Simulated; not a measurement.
# Ca2H2Cl2, r2SCAN50: a self-consistent calculation at fixed positions

Program: an electronic-structure code (development build), plane waves with its own PAW datasets. The cell is a known structure type with other elements put in, at an estimated volume. It was generated, and needn't be a real material.

## Input

Lengths are in Å, energies in eV and positions fractional. Keys for the starting density, mixing and convergence are left out.

```yaml
crystal:
  lattice:
    - [3.941016, 0.0, 0.0]
    - [0.0, 3.941016, 0.0]
    - [0.0, 0.0, 6.691077]
  atoms:
    - { symbol: Ca, position: [0.0, 0.5, 0.199] }
    - { symbol: Ca, position: [0.5, 0.0, 0.801] }
    - { symbol: H, position: [0.0, 0.0, 0.0] }
    - { symbol: H, position: [0.5, 0.5, 0.0] }
    - { symbol: Cl, position: [0.0, 0.5, 0.66] }
    - { symbol: Cl, position: [0.5, 0.0, 0.34] }
kpoints:
  mp_grid: { grid: [3, 3, 2], shift: [0, 0, 0] }
magnetization:
  spin_polarized: false
scf:
  occupations: { method: gaussian, width: 0.0429 }
hamiltonian:
  pseudopotentials: { kind: paw }
  xc: r2scan50
basis:
  ecutwfc: 500
```

## Result

The hybrid ran on the mesh above. Its free energy and density were then corrected to a 5×5×3 mesh, by adding the change that an r2SCAN run showed between the two meshes.

- Free energy: -5851.5851 eV per cell, -975.2642 eV per atom (its zero depends on the PAW datasets)
- Valence electrons: 36
- k-points at the start of the run: 6
- Spin: not polarised

Electrons near each atom are the smooth valence density's integral over a sphere (radii in Å: Ca 1.40, H 0.66, Cl 1.28). The spheres may overlap, only waves up to 11 Å⁻¹ are summed, and the values aren't ionic charges.

| Atom | Electrons |
|---|---|
| Ca 1 | 8.30 |
| Ca 2 | 8.30 |
| H 3 | 0.68 |
| H 4 | 0.68 |
| Cl 5 | 6.29 |
| Cl 6 | 6.29 |

Long-wave Fourier components of the smooth valence density, as its integral over the cell times exp(-iG·r), in electrons:

| h k l | d, Å | Re | Im |
|---|---|---|---|
| 0 0 1 | 6.691 | 0.84 | 0.00 |
| 0 1 1 | 3.396 | 0.00 | 4.56 |
| 0 1 -1 | 3.396 | 0.00 | -4.56 |
| 1 0 1 | 3.396 | 0.00 | -4.56 |
| 1 0 -1 | 3.396 | 0.00 | 4.56 |
| 0 0 2 | 3.345 | -11.3 | 0.00 |
| 1 1 0 | 2.787 | -15.2 | 0.00 |
| 1 -1 0 | 2.787 | -15.2 | 0.00 |
| 1 1 1 | 2.572 | 1.34 | 0.00 |
| 1 1 -1 | 2.572 | 1.34 | 0.00 |
| 1 -1 1 | 2.572 | 1.34 | 0.00 |
| 1 -1 -1 | 2.572 | 1.34 | 0.00 |
| 0 1 2 | 2.550 | 0.00 | 10.6 |
| 0 1 -2 | 2.550 | 0.00 | -10.6 |

This state isn't known to be the ground state.
